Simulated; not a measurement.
# Ti2Fe4O8, PBE: a self-consistent calculation at fixed positions

Program: an electronic-structure code (development build), plane waves with its own PAW datasets. The cell is strained, with displaced atoms. It was generated, and needn't be a real material.

## Input

Lengths are in Å, energies in eV and positions fractional. Keys for the starting density, mixing and convergence are left out.

```yaml
crystal:
  lattice:
    - [-0.031384, 4.480256, 4.361034]
    - [4.421565, -0.006984, 4.336635]
    - [4.381293, 4.415585, 0.033288]
  atoms:
    - { symbol: Ti, position: [0.123281, 0.128133, 0.116601] }
    - { symbol: Ti, position: [0.881608, 0.866341, 0.87316] }
    - { symbol: Fe, position: [0.496979, 0.508223, 0.508256] }
    - { symbol: Fe, position: [0.005992, 0.501192, 0.48217] }
    - { symbol: Fe, position: [0.499072, 0.499414, 0.010012] }
    - { symbol: Fe, position: [0.487374, 0.010249, 0.51739] }
    - { symbol: O, position: [0.254656, 0.260321, 0.257099] }
    - { symbol: O, position: [0.264508, 0.722272, 0.737688] }
    - { symbol: O, position: [0.26249, 0.269291, 0.717273] }
    - { symbol: O, position: [0.741902, 0.296919, 0.738372] }
    - { symbol: O, position: [0.732851, 0.255154, 0.25889] }
    - { symbol: O, position: [0.740691, 0.736796, 0.745952] }
    - { symbol: O, position: [0.272762, 0.702673, 0.247937] }
    - { symbol: O, position: [0.731774, 0.741682, 0.287998] }
kpoints:
  mp_grid: { grid: [4, 4, 4], shift: [0.0, 0.5, 0.0] }
magnetization:
  spin_polarized: false
scf:
  occupations: { method: fermi_dirac }
  lower_state_search: "off"
hamiltonian:
  pseudopotentials: { kind: paw }
  xc: pbe
basis:
  ecutwfc: 420
```

## Result

- Free energy: -27459.3946 eV per cell, -1961.3853 eV per atom (its zero depends on the PAW datasets)
- Energy extrapolated to zero smearing: -27459.0909 eV per cell
- Valence electrons: 136
- k-points at the start of the run: 32
- Spin: not polarised

Electrons near each atom are the smooth valence density's integral over a sphere (radii in Å: Ti 1.40, Fe 1.40, O 0.95). The spheres may overlap, only waves up to 11 Å⁻¹ are summed, and the values aren't ionic charges.

| Atom | Electrons |
|---|---|
| Ti 1 | 10.97 |
| Ti 2 | 10.96 |
| Fe 3 | 15.79 |
| Fe 4 | 15.69 |
| Fe 5 | 15.74 |
| Fe 6 | 15.50 |
| O 7 | 5.60 |
| O 8 | 5.62 |
| O 9 | 5.63 |
| O 10 | 5.59 |
| O 11 | 5.59 |
| O 12 | 5.59 |
| O 13 | 5.62 |
| O 14 | 5.60 |

Long-wave Fourier components of the smooth valence density, as its integral over the cell times exp(-iG·r), in electrons:

| h k l | d, Å | Re | Im |
|---|---|---|---|
| 1 0 0 | 5.126 | -17.6 | -2.15 |
| 0 1 0 | 5.088 | -20.9 | 0.03 |
| 1 1 1 | 5.079 | 17.5 | -0.46 |
| 0 0 1 | 5.027 | -17.7 | 0.27 |
| 1 0 1 | 4.451 | 0.92 | -0.87 |
| 0 1 1 | 4.417 | -0.47 | 2.17 |
| 1 1 0 | 4.332 | -0.21 | 0.38 |
| 1 -1 0 | 3.161 | 15.8 | 0.56 |
| 2 1 1 | 3.125 | -15.0 | 1.78 |
| 1 1 2 | 3.110 | -14.7 | -5.34 |
| 1 2 1 | 3.096 | -15.7 | -4.92 |
| 1 0 -1 | 3.089 | 15.1 | 2.36 |
| 0 1 -1 | 3.084 | 15.4 | -1.65 |
| 2 0 1 | 2.697 | -28.1 | -1.43 |

This state isn't known to be the ground state.
